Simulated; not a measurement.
# Pt4Si4Tm2, PBE: a self-consistent calculation at fixed positions

Program: an electronic-structure code (development build), plane waves with its own PAW datasets. The cell matches entry 1538202 of the Crystallography Open Database, at 0.976 times its volume per atom.

## Input

Lengths are in Å, energies in eV and positions fractional. Keys for the starting density, mixing and convergence are left out.

```yaml
crystal:
  lattice:
    - [0.0, 0.0, 9.77947372]
    - [4.08622917, 0.0, 0.0]
    - [0.0, 4.08622917, 0.0]
  atoms:
    - { symbol: Pt, position: [0.25, 0.0, 0.5] }
    - { symbol: Pt, position: [0.75, 0.5, 0.0] }
    - { symbol: Pt, position: [0.25, 0.5, 0.0] }
    - { symbol: Pt, position: [0.75, 0.0, 0.5] }
    - { symbol: Si, position: [0.37, 0.0, 0.0] }
    - { symbol: Si, position: [0.87, 0.5, 0.5] }
    - { symbol: Si, position: [0.13, 0.5, 0.5] }
    - { symbol: Si, position: [0.63, 0.0, 0.0] }
    - { symbol: Tm, position: [0.0, 0.0, 0.0], spin: 2.0 }
    - { symbol: Tm, position: [0.5, 0.5, 0.5], spin: 2.0 }
kpoints:
  mp_grid: { grid: [2, 5, 5], shift: [0.5, 0.5, 0.5] }
magnetization:
  spin_polarized: true
scf:
  occupations: { method: fermi_dirac, width: 0.016 }
hamiltonian:
  pseudopotentials: { kind: paw }
  xc: pbe
basis:
  ecutwfc: 420
```

## Result

- Free energy: -78466.7982 eV per cell, -7846.6798 eV per atom (its zero depends on the PAW datasets)
- Energy extrapolated to zero smearing: -78466.7884 eV per cell
- Valence electrons: 134
- k-points at the start of the run: 25 (the crystal's symmetry wasn't imposed)
- Spin: collinear
- Total spin moment of the cell: about 2.6 μB

Electrons near each atom are the smooth valence density's integral over a sphere (radii in Å: Pt 1.40, Si 1.40, Tm 1.40). The spheres may overlap, only waves up to 11 Å⁻¹ are summed, and the values aren't ionic charges. The spin moments are the program's own, from other spheres that don't overlap.

| Atom | Electrons | Spin moment, μB |
|---|---|---|
| Pt 1 | 17.47 | 0.00 |
| Pt 2 | 17.47 | 0.00 |
| Pt 3 | 17.47 | 0.00 |
| Pt 4 | 17.47 | 0.00 |
| Si 5 | 4.13 | 0.00 |
| Si 6 | 4.13 | 0.00 |
| Si 7 | 4.13 | 0.00 |
| Si 8 | 4.13 | 0.00 |
| Tm 9 | 20.87 | 1.37 |
| Tm 10 | 20.87 | 1.37 |

Long-wave Fourier components of the smooth valence density, as its integral over the cell times exp(-iG·r), in electrons:

| h k l | d, Å | Re | Im |
|---|---|---|---|
| 2 0 0 | 4.890 | -20.5 | 0.00 |
| 1 0 1 | 3.770 | 30.4 | 0.00 |
| 1 0 -1 | 3.770 | 30.4 | 0.00 |
| 1 1 0 | 3.770 | 30.4 | 0.00 |
| 1 -1 0 | 3.770 | 30.4 | 0.00 |
| 0 1 1 | 2.889 | -7.41 | 0.00 |
| 0 1 -1 | 2.889 | -7.41 | 0.00 |
| 3 0 1 | 2.548 | 30.2 | 0.00 |
| 3 0 -1 | 2.548 | 30.2 | 0.00 |
| 3 1 0 | 2.548 | 30.2 | 0.00 |
| 3 -1 0 | 2.548 | 30.2 | 0.00 |
| 2 1 1 | 2.488 | 63.0 | 0.00 |
| 2 1 -1 | 2.488 | 63.0 | 0.00 |
| 2 -1 1 | 2.488 | 63.0 | 0.00 |

This state isn't known to be the ground state. An open f shell has many self-consistent states, and a run often ends in a higher one.
